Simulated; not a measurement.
# Br4Na4, PBE with spin-orbit coupling: a self-consistent calculation at fixed positions

Program: an electronic-structure code (development build), plane waves with its own PAW datasets. The cell is strained, with displaced atoms. It was generated, and needn't be a real material.

## Input

Lengths are in Å, energies in eV and positions fractional. Keys for the starting density, mixing and convergence are left out.

```yaml
crystal:
  lattice:
    - [-2.989367, 2.875082, 5.889379]
    - [2.975014, -2.950931, 5.920127]
    - [3.026046, 2.956862, -0.02255]
  atoms:
    - { symbol: Br, position: [0.924784, 0.044852, 0.947854] }
    - { symbol: Br, position: [0.104827, 0.417849, 0.539581] }
    - { symbol: Br, position: [0.483637, 0.004863, 0.433182] }
    - { symbol: Br, position: [0.469962, 0.557027, 0.033859] }
    - { symbol: Na, position: [0.221439, 0.233053, 0.009651] }
    - { symbol: Na, position: [0.327457, 0.712658, 0.561541] }
    - { symbol: Na, position: [0.745092, 0.281014, 0.547498] }
    - { symbol: Na, position: [0.813933, 0.726589, 0.018239] }
kpoints:
  mp_grid: { grid: [3, 3, 4], shift: [0.0, 0.0, 0.0] }
magnetization:
  noncollinear: true
  spin_orbit: true
scf:
  occupations: { method: fermi_dirac, width: 0.0125 }
hamiltonian:
  pseudopotentials: { kind: paw_fr }
  xc: pbe
basis:
  ecutwfc: 420
```

## Result

- Free energy: -17090.2611 eV per cell, -2136.2826 eV per atom (its zero depends on the PAW datasets)
- Energy extrapolated to zero smearing: -17090.2611 eV per cell
- Valence electrons: 64
- k-points at the start of the run: 19
- Spin: spinor wavefunctions, with every site's spin moment under 0.01 μB

Electrons near each atom are the smooth valence density's integral over a sphere (radii in Å: Br 1.40, Na 1.40). The spheres may overlap, only waves up to 11 Å⁻¹ are summed, and the values aren't ionic charges.

| Atom | Electrons |
|---|---|
| Br 1 | 6.17 |
| Br 2 | 6.19 |
| Br 3 | 6.13 |
| Br 4 | 6.20 |
| Na 5 | 8.52 |
| Na 6 | 8.52 |
| Na 7 | 8.34 |
| Na 8 | 8.19 |

Long-wave Fourier components of the smooth valence density, as the integral over the cell of the density times exp(-iG·r), in electrons:

| h k l | d, Å | Re | Im |
|---|---|---|---|
| 0 1 0 | 6.834 | -2.77 | -2.88 |
| 1 0 0 | 6.786 | -1.25 | -2.29 |
| 1 1 0 | 5.904 | 0.10 | -3.04 |
| 0 0 1 | 4.229 | 1.03 | 3.47 |
| 1 -1 0 | 4.168 | 1.83 | 9.13 |
| 1 0 -1 | 3.631 | 7.09 | -0.41 |
| 0 1 1 | 3.617 | 3.17 | 1.03 |
| 0 1 -1 | 3.576 | 1.39 | 3.83 |
| 1 2 0 | 3.570 | -5.57 | 2.78 |
| 1 0 1 | 3.549 | 7.63 | 4.60 |
| 2 1 0 | 3.549 | -11.1 | 8.22 |
| 1 1 -1 | 3.456 | -12.9 | -4.50 |
| 1 1 1 | 3.421 | -12.1 | 9.04 |
| 0 2 0 | 3.417 | -14.9 | -5.44 |

This state isn't known to be the ground state.
